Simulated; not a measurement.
# Sn4Pd4Sm4, PBE: a self-consistent calculation at fixed positions

Program: an electronic-structure code (development build), plane waves with its own PAW datasets. The cell is a slab in vacuum. It was generated, and needn't be a real material.

## Input

Lengths are in Å, energies in eV and positions fractional. Keys for the starting density, mixing and convergence are left out.

```yaml
crystal:
  lattice:
    - [7.351934, 0.0, 0.0]
    - [-0.185832, -7.997852, 0.0]
    - [0.0, 0.0, 17.517872]
  atoms:
    - { symbol: Sn, position: [0.308882, 0.411073, 0.062758] }
    - { symbol: Sn, position: [0.22312, 0.914338, 0.200324] }
    - { symbol: Sn, position: [0.811036, 0.105838, 0.071625] }
    - { symbol: Sn, position: [0.722438, 0.590577, 0.196361] }
    - { symbol: Pd, position: [0.210138, 0.084061, 0.065814] }
    - { symbol: Pd, position: [0.323611, 0.592017, 0.192143] }
    - { symbol: Pd, position: [0.704974, 0.412804, 0.063478] }
    - { symbol: Pd, position: [0.827401, 0.921067, 0.199827] }
    - { symbol: Sm, position: [0.993987, 0.709084, 0.068054] }
    - { symbol: Sm, position: [0.520943, 0.201267, 0.194196] }
    - { symbol: Sm, position: [0.51152, 0.804471, 0.066392] }
    - { symbol: Sm, position: [0.024719, 0.317992, 0.201405] }
kpoints:
  mp_grid: { grid: [3, 3, 1], shift: [0.0, 0.0, 0.0] }
magnetization:
  spin_polarized: false
scf:
  occupations: { method: fermi_dirac }
  lower_state_search: "off"
hamiltonian:
  pseudopotentials: { kind: paw }
  xc: pbe
basis:
  ecutwfc: 420
```

## Result

- Free energy: -84950.9103 eV per cell, -7079.2425 eV per atom (its zero depends on the PAW datasets)
- Energy extrapolated to zero smearing: -84949.1952 eV per cell
- Valence electrons: 192
- k-points at the start of the run: 5
- Spin: not polarised

Electrons near each atom are the smooth valence density's integral over a sphere (radii in Å: Sn 1.40, Pd 1.40, Sm 1.40). The spheres may overlap, only waves up to 11 Å⁻¹ are summed, and the values aren't ionic charges.

| Atom | Electrons |
|---|---|
| Sn 1 | 12.27 |
| Sn 2 | 12.28 |
| Sn 3 | 12.33 |
| Sn 4 | 12.31 |
| Pd 5 | 17.21 |
| Pd 6 | 17.25 |
| Pd 7 | 17.25 |
| Pd 8 | 17.22 |
| Sm 9 | 13.67 |
| Sm 10 | 13.68 |
| Sm 11 | 13.67 |
| Sm 12 | 13.67 |

Long-wave Fourier components of the smooth valence density, as the integral over the cell of the density times exp(-iG·r), in electrons:

| h k l | d, Å | Re | Im |
|---|---|---|---|
| 0 0 1 | 17.518 | 117 | -127 |
| 0 0 2 | 8.759 | -10.3 | -121 |
| 0 1 0 | 7.998 | -0.13 | -0.62 |
| 1 0 0 | 7.350 | -0.11 | 0.83 |
| 0 1 1 | 7.276 | 1.74 | -3.78 |
| 0 1 -1 | 7.276 | -3.18 | -2.75 |
| 1 0 1 | 6.778 | -0.82 | -0.28 |
| 1 0 -1 | 6.778 | -1.94 | 1.41 |
| 0 1 2 | 5.906 | -1.55 | -7.07 |
| 0 1 -2 | 5.906 | -0.63 | -7.35 |
| 0 0 3 | 5.839 | -43.0 | -33.3 |
| 1 0 2 | 5.630 | -1.58 | 1.21 |
| 1 0 -2 | 5.630 | -2.94 | -0.82 |
| 1 -1 0 | 5.476 | 13.0 | -2.77 |

This state isn't known to be the ground state. Spin polarisation was switched off, and a magnetic state may lie much lower.
